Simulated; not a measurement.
# ThBa2Cu2S5, a composed functional +U: a self-consistent calculation at fixed positions

Program: an electronic-structure code (development build), plane waves with its own PAW datasets. The cell is strained, with displaced atoms. It was generated, and needn't be a real material.

## Input

Lengths are in Å, energies in eV and positions fractional. Keys for the starting density, mixing and convergence are left out.

```yaml
crystal:
  lattice:
    - [-0.005102, 4.091519, -0.042552]
    - [6.794729, -2.054165, -0.062436]
    - [-2.599108, 2.136108, -8.25813]
  atoms:
    - { symbol: Th, position: [0.005911, 0.995584, 0.997854] }
    - { symbol: Ba, position: [0.178882, 0.671439, 0.322561] }
    - { symbol: Ba, position: [0.799232, 0.334557, 0.696314] }
    - { symbol: Cu, position: [0.557457, 0.805471, 0.710223] }
    - { symbol: Cu, position: [0.439924, 0.201193, 0.296559] }
    - { symbol: S, position: [0.137121, 0.978922, 0.694852] }
    - { symbol: S, position: [0.865645, 0.021145, 0.317121] }
    - { symbol: S, position: [0.390686, 0.710781, 0.923744] }
    - { symbol: S, position: [0.613838, 0.308458, 0.081251] }
    - { symbol: S, position: [0.48593, 0.490817, 0.500153] }
kpoints:
  mp_grid: { grid: [5, 3, 2], shift: [0.0, 0.0, 0.0] }
magnetization:
  spin_polarized: false
scf:
  occupations: { method: fermi_dirac }
  lower_state_search: "off"
hamiltonian:
  pseudopotentials: { kind: paw }
  xc: { exchange: pbe, correlation: pbe }
  hubbard:
    projectors: all-electron-ortho-atomic
    sites: [{ species: Cu, l: d, u_eff: 2.16 }]
basis:
  ecutwfc: 420
```

## Result

- Free energy: -42908.1424 eV per cell, -4290.8142 eV per atom (its zero depends on the PAW datasets)
- Energy extrapolated to zero smearing: -42908.1422 eV per cell
- Valence electrons: 100
- k-points at the start of the run: 16
- Spin: not polarised

Electrons near each atom are the smooth valence density's integral over a sphere (radii in Å: Th 1.40, Ba 1.40, Cu 1.40, S 1.32). The spheres may overlap, only waves up to 11 Å⁻¹ are summed, and the values aren't ionic charges.

| Atom | Electrons |
|---|---|
| Th 1 | 8.69 |
| Ba 2 | 7.40 |
| Ba 3 | 7.38 |
| Cu 4 | 18.91 |
| Cu 5 | 18.90 |
| S 6 | 5.53 |
| S 7 | 5.46 |
| S 8 | 5.56 |
| S 9 | 5.45 |
| S 10 | 5.52 |

Eigenvalues of the Hubbard occupation matrices (for one spin):

- Cu 4 3d: 0.96 0.97 0.98 0.99 0.99
- Cu 5 3d: 0.96 0.98 0.98 0.99 0.99

Long-wave Fourier components of the smooth valence density, as the integral over the cell of the density times exp(-iG·r), in electrons:

| h k l | d, Å | Re | Im |
|---|---|---|---|
| 0 0 1 | 8.267 | -6.18 | 0.70 |
| 0 1 0 | 6.503 | 15.0 | 0.02 |
| 0 1 -1 | 6.027 | 33.3 | -0.11 |
| 0 1 1 | 4.516 | -20.6 | 1.63 |
| 0 0 2 | 4.133 | -26.4 | 2.57 |
| 0 1 -2 | 4.059 | -13.8 | -0.43 |
| 1 -1 1 | 3.888 | -25.7 | -0.92 |
| 1 0 0 | 3.860 | -24.9 | -0.50 |
| 1 0 1 | 3.746 | -2.89 | 0.05 |
| 1 -1 0 | 3.707 | 2.25 | -1.21 |
| 0 2 -1 | 3.376 | 27.1 | 0.16 |
| 1 -1 2 | 3.356 | 15.0 | -0.02 |
| 1 0 -1 | 3.292 | 19.5 | 1.14 |
| 0 2 0 | 3.252 | -19.4 | 2.39 |

This state isn't known to be the ground state.
